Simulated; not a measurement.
# OsGa2, a composed functional: a self-consistent calculation at fixed positions

Program: an electronic-structure code (development build), plane waves with its own PAW datasets. The cell is a known structure type with other elements put in, then strained and with its atoms displaced. It was generated, and needn't be a real material.

## Input

Lengths are in Å, energies in eV and positions fractional. Keys for the starting density, mixing and convergence are left out.

```yaml
crystal:
  lattice:
    - [3.894007, -0.030137, -0.005225]
    - [-1.973103, 3.389566, 0.020823]
    - [-0.00503, 0.020241, 3.784081]
  atoms:
    - { symbol: Os, position: [0.974767, 0.952872, 0.022893] }
    - { symbol: Ga, position: [0.325927, 0.629937, 0.481663] }
    - { symbol: Ga, position: [0.677125, 0.347169, 0.491766] }
kpoints:
  mp_grid: { grid: [5, 5, 5], shift: [0.0, 0.0, 0.0] }
magnetization:
  spin_polarized: false
scf:
  occupations: { method: tetrahedron }
  lower_state_search: "off"
hamiltonian:
  pseudopotentials: { kind: paw }
  xc: { exchange: r2scan, correlation: pbe }
basis:
  ecutwfc: 500
```

## Result

- Free energy: -18971.2415 eV per cell, -6323.7472 eV per atom (its zero depends on the PAW datasets)
- Valence electrons: 42
- k-points at the start of the run: 63
- Spin: not polarised

Electrons near each atom are the smooth valence density's integral over a sphere (radii in Å: Os 1.40, Ga 1.40). The spheres may overlap, only waves up to 11 Å⁻¹ are summed, and the values aren't ionic charges.

| Atom | Electrons |
|---|---|
| Os 1 | 14.53 |
| Ga 2 | 12.58 |
| Ga 3 | 12.59 |

Long-wave Fourier components of the smooth valence density, as its integral over the cell times exp(-iG·r), in electrons:

| h k l | d, Å | Re | Im |
|---|---|---|---|
| 0 0 1 | 3.784 | -9.18 | -3.34 |
| 1 -1 0 | 3.395 | 2.26 | -0.77 |
| 0 1 0 | 3.374 | -2.45 | 2.13 |
| 1 0 0 | 3.350 | 1.33 | 1.71 |
| 1 -1 -1 | 2.537 | 13.6 | -0.95 |
| 0 1 1 | 2.532 | 18.0 | 2.78 |
| 1 -1 1 | 2.518 | 14.2 | -2.06 |
| 1 0 1 | 2.512 | 14.2 | 0.60 |
| 0 1 -1 | 2.505 | 16.5 | 3.04 |
| 1 0 -1 | 2.504 | 14.7 | 1.49 |
| 1 -2 0 | 1.961 | 17.4 | -4.09 |
| 2 -1 0 | 1.947 | 18.3 | -1.12 |
| 1 1 0 | 1.935 | 17.4 | 2.94 |
| 0 0 2 | 1.892 | 17.6 | 0.87 |

This state isn't known to be the ground state.
